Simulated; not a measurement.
# FBr, a composed functional: a self-consistent calculation at fixed positions

Program: an electronic-structure code (development build), plane waves with its own PAW datasets. The cell is a known structure type with other elements put in, then strained and with its atoms displaced. It was generated, and needn't be a real material.

## Input

Lengths are in Å, energies in eV and positions fractional. Keys for the starting density, mixing and convergence are left out.

```yaml
crystal:
  lattice:
    - [3.62244, -0.016284, 0.013292]
    - [-0.016284, 3.599683, 0.002486]
    - [0.013292, 0.002486, 3.566111]
  atoms:
    - { symbol: F, position: [0.924824, 0.038345, 0.991598] }
    - { symbol: Br, position: [0.484125, 0.462534, 0.543482] }
kpoints:
  mp_grid: { grid: [5, 5, 5], shift: [0.0, 0.5, 0.0] }
magnetization:
  spin_polarized: false
scf:
  occupations: { method: fermi_dirac }
  lower_state_search: "off"
hamiltonian:
  pseudopotentials: { kind: paw }
  xc:
    exchange: { pbe: { weight: 1.0, kappa: 0.783, mu: 0.1455 } }
    correlation: { pbe: { weight: 1.0, beta: 0.0412 } }
basis:
  ecutwfc: 420
```

## Result

- Free energy: -3550.1463 eV per cell, -1775.0732 eV per atom (its zero depends on the PAW datasets)
- Energy extrapolated to zero smearing: -3550.0568 eV per cell
- Valence electrons: 14
- k-points at the start of the run: 63
- Spin: not polarised

Electrons near each atom are the smooth valence density's integral over a sphere (radii in Å: F 0.96, Br 1.40). The spheres may overlap, only waves up to 11 Å⁻¹ are summed, and the values aren't ionic charges.

| Atom | Electrons |
|---|---|
| F 1 | 6.43 |
| Br 2 | 5.49 |

Long-wave Fourier components of the smooth valence density, as the integral over the cell of the density times exp(-iG·r), in electrons:

| h k l | d, Å | Re | Im |
|---|---|---|---|
| 1 0 0 | 3.622 | 1.71 | 2.33 |
| 0 1 0 | 3.600 | 2.28 | -2.23 |
| 0 0 1 | 3.566 | 2.49 | 1.25 |
| 1 -1 0 | 2.565 | 5.60 | 2.94 |
| 1 0 1 | 2.551 | 6.07 | 2.12 |
| 1 1 0 | 2.542 | 6.43 | 1.71 |
| 0 1 1 | 2.535 | 6.56 | -0.97 |
| 1 0 -1 | 2.532 | 6.11 | 2.63 |
| 0 1 -1 | 2.531 | 6.26 | -0.50 |
| 1 -1 1 | 2.086 | 2.01 | 3.22 |
| 1 -1 -1 | 2.078 | 2.27 | 2.35 |
| 1 1 1 | 2.076 | 2.96 | 1.08 |
| 1 1 -1 | 2.064 | 3.21 | 0.20 |
| 2 0 0 | 1.811 | 2.43 | 2.89 |

This state isn't known to be the ground state.
